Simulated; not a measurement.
# AgIO3, r2SCAN: a self-consistent calculation at fixed positions

Program: an electronic-structure code (development build), plane waves with its own PAW datasets. The system is an isolated atom, molecule or cluster in a periodic box.

## Input

Lengths are in Å, energies in eV and positions fractional. Keys for the starting density, mixing and convergence are left out.

```yaml
crystal:
  lattice:
    - [8.155833, 0.0, 0.0]
    - [0.0, 10.654808, 0.0]
    - [0.0, 0.0, 11.509737]
  atoms:
    - { symbol: Ag, position: [0.520005671, 0.508185973, 0.554933784] }
    - { symbol: I, position: [0.433880989, 0.54517235, 0.307449332] }
    - { symbol: O, position: [0.474082849, 0.332118707, 0.52971892] }
    - { symbol: O, position: [0.566119011, 0.468056835, 0.692550668] }
    - { symbol: O, position: [0.559173044, 0.667881293, 0.565769076] }
kpoints:
  mp_grid: { grid: [1, 1, 1], shift: [0.0, 0.0, 0.0] }
magnetization:
  spin_polarized: false
scf:
  occupations: { method: fermi_dirac }
  lower_state_search: "off"
hamiltonian:
  pseudopotentials: { kind: paw }
  xc: r2scan
basis:
  ecutwfc: 500
```

## Result

- Free energy: -16820.8883 eV per cell, -3364.1777 eV per atom (its zero depends on the PAW datasets)
- Energy extrapolated to zero smearing: -16820.6217 eV per cell
- Valence electrons: 54
- k-points at the start of the run: 1
- Spin: not polarised

Electrons near each atom are the smooth valence density's integral over a sphere (radii in Å: Ag 1.40, I 1.40, O 0.95). The spheres may overlap, only waves up to 11 Å⁻¹ are summed, and the values aren't ionic charges.

| Atom | Electrons |
|---|---|
| Ag 1 | 19.37 |
| I 2 | 14.90 |
| O 3 | 5.33 |
| O 4 | 5.57 |
| O 5 | 5.50 |

Long-wave Fourier components of the smooth valence density, as its integral over the cell times exp(-iG·r), in electrons:

| h k l | d, Å | Re | Im |
|---|---|---|---|
| 0 0 1 | 11.510 | -36.2 | 0.06 |
| 0 1 0 | 10.655 | -45.0 | 4.20 |
| 1 0 0 | 8.156 | -48.2 | -0.54 |
| 0 1 1 | 7.819 | 32.7 | -0.62 |
| 0 1 -1 | 7.819 | 25.2 | -2.62 |
| 1 0 1 | 6.654 | 23.8 | -2.61 |
| 1 0 -1 | 6.654 | 42.1 | -0.68 |
| 1 1 0 | 6.476 | 39.6 | -2.50 |
| 1 -1 0 | 6.476 | 40.8 | 4.15 |
| 0 0 2 | 5.755 | 6.67 | -10.7 |
| 1 1 1 | 5.644 | -19.6 | 0.30 |
| 1 1 -1 | 5.644 | -29.7 | 4.41 |
| 1 -1 1 | 5.644 | -16.8 | 1.92 |
| 1 -1 -1 | 5.644 | -39.6 | -1.85 |

This state isn't known to be the ground state.
